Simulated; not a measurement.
# S8Sn4Ba4, PBE: a self-consistent calculation at fixed positions

Program: an electronic-structure code (development build), plane waves with its own PAW datasets. The cell is strained, with displaced atoms. It was generated, and needn't be a real material. It carries a charge of +2 e.

## Input

Lengths are in Å, energies in eV and positions fractional. Keys for the starting density, mixing and convergence are left out.

```yaml
crystal:
  lattice:
    - [5.770913, -0.011352, -0.064329]
    - [-0.022649, 11.373034, -0.180839]
    - [-0.79209, -0.090756, 6.343091]
  atoms:
    - { symbol: S, position: [0.134357, 0.121794, 0.271445] }
    - { symbol: S, position: [0.882784, 0.629335, 0.226958] }
    - { symbol: S, position: [0.88027, 0.875255, 0.724212] }
    - { symbol: S, position: [0.154321, 0.363763, 0.731646] }
    - { symbol: S, position: [0.574406, 0.349987, 0.367249] }
    - { symbol: S, position: [0.41974, 0.84175, 0.09727] }
    - { symbol: S, position: [0.424962, 0.66079, 0.607763] }
    - { symbol: S, position: [0.561392, 0.150843, 0.90916] }
    - { symbol: Sn, position: [0.540785, 0.124502, 0.320444] }
    - { symbol: Sn, position: [0.512018, 0.654293, 0.209541] }
    - { symbol: Sn, position: [0.479713, 0.863426, 0.698043] }
    - { symbol: Sn, position: [0.527847, 0.368266, 0.827697] }
    - { symbol: Ba, position: [0.055693, 0.395924, 0.239418] }
    - { symbol: Ba, position: [0.940682, 0.883924, 0.224699] }
    - { symbol: Ba, position: [0.934883, 0.613551, 0.72187] }
    - { symbol: Ba, position: [0.062536, 0.106135, 0.742811] }
kpoints:
  mp_grid: { grid: [3, 2, 3], shift: [0.5, 0.0, 0.5] }
magnetization:
  spin_polarized: false
scf:
  occupations: { method: fermi_dirac }
  lower_state_search: "off"
hamiltonian:
  pseudopotentials: { kind: paw }
  xc: pbe
total_charge: 2
basis:
  ecutwfc: 420
```

## Result

- Free energy: -55144.5170 eV per cell, -3446.5323 eV per atom (its zero depends on the PAW datasets)
- Energy extrapolated to zero smearing: -55144.4002 eV per cell
- Valence electrons: 142
- k-points at the start of the run: 10
- Spin: not polarised

Electrons near each atom are the smooth valence density's integral over a sphere (radii in Å: S 1.32, Sn 1.40, Ba 1.40). The spheres may overlap, only waves up to 11 Å⁻¹ are summed, and the values aren't ionic charges.

| Atom | Electrons |
|---|---|
| S 1 | 5.42 |
| S 2 | 5.60 |
| S 3 | 5.48 |
| S 4 | 5.54 |
| S 5 | 5.22 |
| S 6 | 5.40 |
| S 7 | 5.37 |
| S 8 | 5.27 |
| Sn 9 | 12.19 |
| Sn 10 | 12.49 |
| Sn 11 | 12.33 |
| Sn 12 | 12.32 |
| Ba 13 | 7.38 |
| Ba 14 | 7.41 |
| Ba 15 | 7.37 |
| Ba 16 | 7.40 |

Long-wave Fourier components of the smooth valence density, as the integral over the cell of the density times exp(-iG·r), in electrons:

| h k l | d, Å | Re | Im |
|---|---|---|---|
| 0 1 0 | 11.369 | 2.03 | 2.88 |
| 0 0 1 | 6.332 | -0.67 | -1.23 |
| 1 0 0 | 5.718 | -23.8 | 3.05 |
| 0 2 0 | 5.685 | -9.24 | 0.68 |
| 0 1 -1 | 5.605 | -3.50 | -1.23 |
| 0 1 1 | 5.461 | -2.25 | -0.36 |
| 1 -1 0 | 5.125 | 4.74 | -0.70 |
| 1 1 0 | 5.093 | -6.22 | -1.94 |
| 1 0 -1 | 4.561 | -5.12 | 0.86 |
| 0 2 -1 | 4.296 | 21.1 | 3.89 |
| 1 1 -1 | 4.256 | 5.31 | -0.76 |
| 1 -1 -1 | 4.210 | 4.39 | -4.20 |
| 0 2 1 | 4.167 | -23.3 | 5.74 |
| 1 -2 0 | 4.047 | 11.4 | 0.95 |

This state isn't known to be the ground state.
